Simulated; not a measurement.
# N2C2H2, a composed functional: a self-consistent calculation at fixed positions

Program: an electronic-structure code (development build), plane waves with its own PAW datasets. The system is an isolated atom, molecule or cluster in a periodic box.

## Input

Lengths are in Å, energies in eV and positions fractional. Keys for the starting density, mixing and convergence are left out.

```yaml
crystal:
  lattice:
    - [14.568333, 0.0, 0.0]
    - [0.0, 14.223092, 0.0]
    - [0.0, 0.0, 12.05186]
  atoms:
    - { symbol: "N", position: [0.625245997, 0.415885132, 0.505302308] }
    - { symbol: "N", position: [0.605697789, 0.495466397, 0.546995976] }
    - { symbol: C, position: [0.521394981, 0.543936388, 0.51227943] }
    - { symbol: C, position: [0.442398438, 0.580698512, 0.497091301] }
    - { symbol: H, position: [0.584100523, 0.38385049, 0.453004024] }
    - { symbol: H, position: [0.374754003, 0.61614951, 0.486410334] }
kpoints:
  mp_grid: { grid: [1, 1, 1], shift: [0.0, 0.0, 0.0] }
magnetization:
  spin_polarized: false
scf:
  occupations: { method: fixed }
  lower_state_search: "off"
hamiltonian:
  pseudopotentials: { kind: paw }
  xc: { exchange: r2scan, correlation: pbe }
basis:
  ecutwfc: 500
```

## Result

- Free energy: -1299.7058 eV per cell, -216.6176 eV per atom (its zero depends on the PAW datasets)
- Valence electrons: 20
- k-points at the start of the run: 1
- Spin: not polarised

Electrons near each atom are the smooth valence density's integral over a sphere (radii in Å: N 1.02, C 1.06, H 0.66). The spheres may overlap, only waves up to 11 Å⁻¹ are summed, and the values aren't ionic charges.

| Atom | Electrons |
|---|---|
| N 1 | 5.46 |
| N 2 | 5.37 |
| C 3 | 4.39 |
| C 4 | 4.26 |
| H 5 | 1.04 |
| H 6 | 0.79 |

Long-wave Fourier components of the smooth valence density, as its integral over the cell times exp(-iG·r), in electrons:

| h k l | d, Å | Re | Im |
|---|---|---|---|
| 1 0 0 | 14.568 | -16.3 | 5.60 |
| 0 1 0 | 14.223 | -17.8 | 0.34 |
| 0 0 1 | 12.052 | -19.1 | 1.57 |
| 1 1 0 | 10.177 | 17.6 | -6.09 |
| 1 -1 0 | 10.177 | 11.5 | -4.26 |
| 1 0 1 | 9.286 | 14.6 | -6.51 |
| 1 0 -1 | 9.286 | 16.6 | -4.08 |
| 0 1 1 | 9.195 | 16.9 | -1.89 |
| 0 1 -1 | 9.195 | 17.0 | 1.25 |
| 1 1 1 | 7.776 | -15.8 | 6.95 |
| 1 1 -1 | 7.776 | -17.9 | 4.57 |
| 1 -1 1 | 7.776 | -10.0 | 5.27 |
| 1 -1 -1 | 7.776 | -11.9 | 2.77 |
| 2 0 0 | 7.284 | 7.67 | -7.60 |

This state isn't known to be the ground state.
